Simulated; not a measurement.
# Rb2MoCl4, a composed functional: a self-consistent calculation at fixed positions

Program: an electronic-structure code (development build), plane waves with its own PAW datasets. The cell is a slab in vacuum. It was generated, and needn't be a real material.

## Input

Lengths are in Å, energies in eV and positions fractional. Keys for the starting density, mixing and convergence are left out.

```yaml
crystal:
  lattice:
    - [7.14913, 0.0, 0.0]
    - [3.600705, -7.850378, 0.0]
    - [0.0, 0.0, 13.297297]
  atoms:
    - { symbol: Rb, position: [0.481001, 0.278808, 0.067776] }
    - { symbol: Rb, position: [0.759824, 0.719333, 0.068982] }
    - { symbol: Mo, position: [0.104691, 0.005158, 0.085336] }
    - { symbol: Cl, position: [0.05338, 0.659611, 0.215451] }
    - { symbol: Cl, position: [0.536971, 0.687772, 0.213838] }
    - { symbol: Cl, position: [0.707382, 0.298594, 0.208525] }
    - { symbol: Cl, position: [0.230372, 0.31643, 0.220653] }
kpoints:
  mp_grid: { grid: [3, 3, 1], shift: [0.0, 0.5, 0.0] }
magnetization:
  spin_polarized: false
scf:
  occupations: { method: fermi_dirac, width: 0.1142 }
  lower_state_search: "off"
hamiltonian:
  pseudopotentials: { kind: paw }
  xc: { exchange: r2scan, correlation: pbe }
basis:
  ecutwfc: 500
```

## Result

- Free energy: -15852.3602 eV per cell, -2264.6229 eV per atom (its zero depends on the PAW datasets)
- Energy extrapolated to zero smearing: -15852.2628 eV per cell
- Valence electrons: 60
- k-points at the start of the run: 5
- Spin: not polarised

Electrons near each atom are the smooth valence density's integral over a sphere (radii in Å: Rb 1.40, Mo 1.40, Cl 1.28). The spheres may overlap, only waves up to 11 Å⁻¹ are summed, and the values aren't ionic charges.

| Atom | Electrons |
|---|---|
| Rb 1 | 7.62 |
| Rb 2 | 7.58 |
| Mo 3 | 11.99 |
| Cl 4 | 6.11 |
| Cl 5 | 6.18 |
| Cl 6 | 6.19 |
| Cl 7 | 6.14 |

Long-wave Fourier components of the smooth valence density, as its integral over the cell times exp(-iG·r), in electrons:

| h k l | d, Å | Re | Im |
|---|---|---|---|
| 0 0 1 | 13.297 | 32.5 | -41.1 |
| 0 1 0 | 7.850 | -0.93 | -1.06 |
| 0 1 1 | 6.760 | 4.86 | 4.39 |
| 0 1 -1 | 6.760 | 6.32 | -5.47 |
| 0 0 2 | 6.649 | -7.41 | -32.5 |
| 1 1 0 | 6.514 | 2.26 | 0.17 |
| 1 0 0 | 6.498 | 1.52 | -1.60 |
| 1 1 1 | 5.850 | 2.27 | -2.09 |
| 1 1 -1 | 5.850 | 2.04 | 0.98 |
| 1 0 1 | 5.838 | -0.24 | -1.09 |
| 1 0 -1 | 5.838 | 3.27 | 0.73 |
| 0 1 2 | 5.074 | 11.3 | -3.52 |
| 0 1 -2 | 5.074 | 12.3 | 3.87 |
| 1 1 2 | 4.653 | -0.89 | -4.09 |

This state isn't known to be the ground state.
